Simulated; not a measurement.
# Cu2Se, HSE06: a self-consistent calculation at fixed positions

Program: an electronic-structure code (development build), plane waves with its own PAW datasets. The cell is a known structure type with other elements put in, at an estimated volume. It was generated, and needn't be a real material.

## Input

Lengths are in Å, energies in eV and positions fractional. Keys for the starting density, mixing and convergence are left out.

```yaml
crystal:
  lattice:
    - [0.0, 3.393176, 3.393176]
    - [3.393176, 0.0, 3.393176]
    - [3.393176, 3.393176, 0.0]
  atoms:
    - { symbol: Cu, position: [0.25, 0.25, 0.25] }
    - { symbol: Cu, position: [0.75, 0.75, 0.75] }
    - { symbol: Se, position: [0.0, 0.0, 0.0] }
kpoints:
  mp_grid: { grid: [3, 3, 3], shift: [0, 0, 0] }
magnetization:
  spin_polarized: false
scf:
  occupations: { method: gaussian, width: 0.0739 }
hamiltonian:
  pseudopotentials: { kind: paw }
  xc: hse06
basis:
  ecutwfc: 420
```

## Result

The hybrid ran on the mesh above. Its free energy and density were then corrected to a 5×5×5 mesh, by adding the change that a PBE run showed between the two meshes.

- Free energy: -18717.8061 eV per cell, -6239.2687 eV per atom (its zero depends on the PAW datasets)
- Valence electrons: 54
- k-points at the start of the run: 4
- Spin: not polarised

Electrons near each atom are the smooth valence density's integral over a sphere (radii in Å: Cu 1.40, Se 1.40). The spheres may overlap, only waves up to 11 Å⁻¹ are summed, and the values aren't ionic charges.

| Atom | Electrons |
|---|---|
| Cu 1 | 17.96 |
| Cu 2 | 17.96 |
| Se 3 | 14.75 |

Long-wave Fourier components of the smooth valence density, as its integral over the cell times exp(-iG·r), in electrons:

| h k l | d, Å | Re | Im |
|---|---|---|---|
| 0 0 1 | 3.918 | 12.6 | 0.00 |
| 0 1 0 | 3.918 | 12.6 | 0.00 |
| 1 0 0 | 3.918 | 12.6 | 0.00 |
| 1 1 1 | 3.918 | 12.6 | 0.00 |
| 0 1 1 | 3.393 | -19.0 | 0.00 |
| 1 0 1 | 3.393 | -19.0 | 0.00 |
| 1 1 0 | 3.393 | -19.0 | 0.00 |
| 0 1 -1 | 2.399 | 35.3 | 0.00 |
| 1 0 -1 | 2.399 | 35.3 | 0.00 |
| 1 1 2 | 2.399 | 35.3 | 0.00 |
| 1 2 1 | 2.399 | 35.3 | 0.00 |
| 1 -1 0 | 2.399 | 35.3 | 0.00 |
| 2 1 1 | 2.399 | 35.3 | 0.00 |
| 1 1 -1 | 2.046 | 7.87 | 0.00 |

This state isn't known to be the ground state.
